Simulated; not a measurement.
# Cs2ErF6, PBE: a self-consistent calculation at fixed positions

Program: an electronic-structure code (development build), plane waves with its own PAW datasets. The cell is a known structure type with other elements put in, then strained and with its atoms displaced. It was generated, and needn't be a real material.

## Input

Lengths are in Å, energies in eV and positions fractional. Keys for the starting density, mixing and convergence are left out.

```yaml
crystal:
  lattice:
    - [3.240329, 5.658789, -0.04305]
    - [-3.432677, 5.769841, -0.021144]
    - [-0.012533, -0.021204, 3.783678]
  atoms:
    - { symbol: Cs, position: [0.333289, 0.328959, 0.499947] }
    - { symbol: Cs, position: [0.665163, 0.670866, 0.491748] }
    - { symbol: Er, position: [0.005152, 0.993654, 0.006824] }
    - { symbol: F, position: [0.238104, 0.757016, 0.515616] }
    - { symbol: F, position: [0.772262, 0.995929, 0.496594] }
    - { symbol: F, position: [0.996124, 0.244217, 0.49726] }
    - { symbol: F, position: [0.668279, 0.326914, 0.990918] }
    - { symbol: F, position: [0.330788, 0.000861, 0.007296] }
    - { symbol: F, position: [0.996345, 0.659854, 0.012083] }
kpoints:
  mp_grid: { grid: [3, 3, 5], shift: [0.0, 0.0, 0.5] }
magnetization:
  spin_polarized: false
scf:
  occupations: { method: fermi_dirac, width: 0.0379 }
  lower_state_search: "off"
hamiltonian:
  pseudopotentials: { kind: paw }
  xc: pbe
basis:
  ecutwfc: 420
```

## Result

- Free energy: -28285.1992 eV per cell, -3142.7999 eV per atom (its zero depends on the PAW datasets)
- Energy extrapolated to zero smearing: -28285.0989 eV per cell
- Valence electrons: 82
- k-points at the start of the run: 23
- Spin: not polarised

Electrons near each atom are the smooth valence density's integral over a sphere (radii in Å: Cs 1.40, Er 1.40, F 0.96). The spheres may overlap, only waves up to 11 Å⁻¹ are summed, and the values aren't ionic charges.

| Atom | Electrons |
|---|---|
| Cs 1 | 6.75 |
| Cs 2 | 6.76 |
| Er 3 | 19.80 |
| F 4 | 6.68 |
| F 5 | 6.68 |
| F 6 | 6.66 |
| F 7 | 6.66 |
| F 8 | 6.69 |
| F 9 | 6.66 |

Long-wave Fourier components of the smooth valence density, as its integral over the cell times exp(-iG·r), in electrons:

| h k l | d, Å | Re | Im |
|---|---|---|---|
| 0 1 0 | 5.846 | 19.9 | 0.60 |
| 1 1 0 | 5.712 | 19.6 | 0.21 |
| 1 0 0 | 5.678 | 20.5 | -0.39 |
| 0 0 1 | 3.783 | 7.44 | -0.96 |
| 1 2 0 | 3.356 | 9.79 | -3.89 |
| 1 -1 0 | 3.335 | 8.93 | -5.27 |
| 2 1 0 | 3.260 | 8.44 | 4.32 |
| 0 1 1 | 3.177 | 12.1 | -0.64 |
| 0 1 -1 | 3.176 | 11.8 | 1.04 |
| 1 1 -1 | 3.171 | 11.5 | -0.77 |
| 1 0 -1 | 3.165 | 11.2 | 0.60 |
| 1 1 1 | 3.138 | 11.3 | 0.58 |
| 1 0 1 | 3.132 | 11.7 | -1.56 |
| 0 2 0 | 2.923 | 5.64 | 0.98 |

This state isn't known to be the ground state.
